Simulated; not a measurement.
# Lu4Si4Mn4, PBE: a self-consistent calculation at fixed positions

Program: an electronic-structure code (development build), plane waves with its own PAW datasets. The cell is strained, with displaced atoms. It was generated, and needn't be a real material.

## Input

Lengths are in Å, energies in eV and positions fractional. Keys for the starting density, mixing and convergence are left out.

```yaml
crystal:
  lattice:
    - [6.707324, 0.000849, -0.024301]
    - [0.000493, 3.889104, 0.002942]
    - [-0.027931, 0.005821, 7.700335]
  atoms:
    - { symbol: Lu, position: [0.041421, 0.217774, 0.664024] }
    - { symbol: Lu, position: [0.44521, 0.781785, 0.191441] }
    - { symbol: Lu, position: [0.518223, 0.265503, 0.836229] }
    - { symbol: Lu, position: [0.013785, 0.814814, 0.319139] }
    - { symbol: Si, position: [0.276456, 0.229956, 0.378166] }
    - { symbol: Si, position: [0.222475, 0.722805, 0.875168] }
    - { symbol: Si, position: [0.760493, 0.294028, 0.123399] }
    - { symbol: Si, position: [0.732353, 0.739193, 0.630978] }
    - { symbol: Mn, position: [0.151242, 0.293455, 0.057352] }
    - { symbol: Mn, position: [0.325834, 0.716164, 0.515556] }
    - { symbol: Mn, position: [0.629904, 0.177915, 0.438757] }
    - { symbol: Mn, position: [0.872892, 0.799735, 0.94179] }
kpoints:
  mp_grid: { grid: [3, 5, 3], shift: [0.5, 0.5, 0.5] }
magnetization:
  spin_polarized: false
scf:
  occupations: { method: fermi_dirac }
  lower_state_search: "off"
hamiltonian:
  pseudopotentials: { kind: paw }
  xc: pbe
basis:
  ecutwfc: 420
```

## Result

- Free energy: -77070.6042 eV per cell, -6422.5504 eV per atom (its zero depends on the PAW datasets)
- Energy extrapolated to zero smearing: -77070.3290 eV per cell
- Valence electrons: 176
- k-points at the start of the run: 23
- Spin: not polarised

Electrons near each atom are the smooth valence density's integral over a sphere (radii in Å: Lu 1.40, Si 1.40, Mn 1.40). The spheres may overlap, only waves up to 11 Å⁻¹ are summed, and the values aren't ionic charges.

| Atom | Electrons |
|---|---|
| Lu 1 | 23.08 |
| Lu 2 | 23.22 |
| Lu 3 | 23.00 |
| Lu 4 | 23.22 |
| Si 5 | 4.24 |
| Si 6 | 3.75 |
| Si 7 | 3.48 |
| Si 8 | 3.47 |
| Mn 9 | 14.71 |
| Mn 10 | 14.96 |
| Mn 11 | 14.59 |
| Mn 12 | 14.57 |

Long-wave Fourier components of the smooth valence density, as the integral over the cell of the density times exp(-iG·r), in electrons:

| h k l | d, Å | Re | Im |
|---|---|---|---|
| 0 0 1 | 7.700 | -2.09 | -6.67 |
| 1 0 0 | 6.707 | 2.40 | -16.5 |
| 1 0 -1 | 5.076 | 1.17 | 1.33 |
| 1 0 1 | 5.040 | -15.4 | 6.63 |
| 0 1 0 | 3.889 | 16.2 | -0.58 |
| 0 0 2 | 3.850 | -7.33 | 8.01 |
| 0 1 1 | 3.474 | 39.9 | -10.9 |
| 0 1 -1 | 3.469 | -54.1 | 5.92 |
| 1 1 0 | 3.365 | 13.0 | 11.1 |
| 1 -1 0 | 3.364 | 1.83 | 3.24 |
| 2 0 0 | 3.354 | 49.0 | -6.39 |
| 1 0 -2 | 3.350 | 23.2 | 11.4 |
| 1 0 2 | 3.329 | -20.5 | -7.56 |
| 1 -1 -1 | 3.088 | 16.9 | -19.1 |

This state isn't known to be the ground state. Spin polarisation was switched off, and a magnetic state may lie much lower.
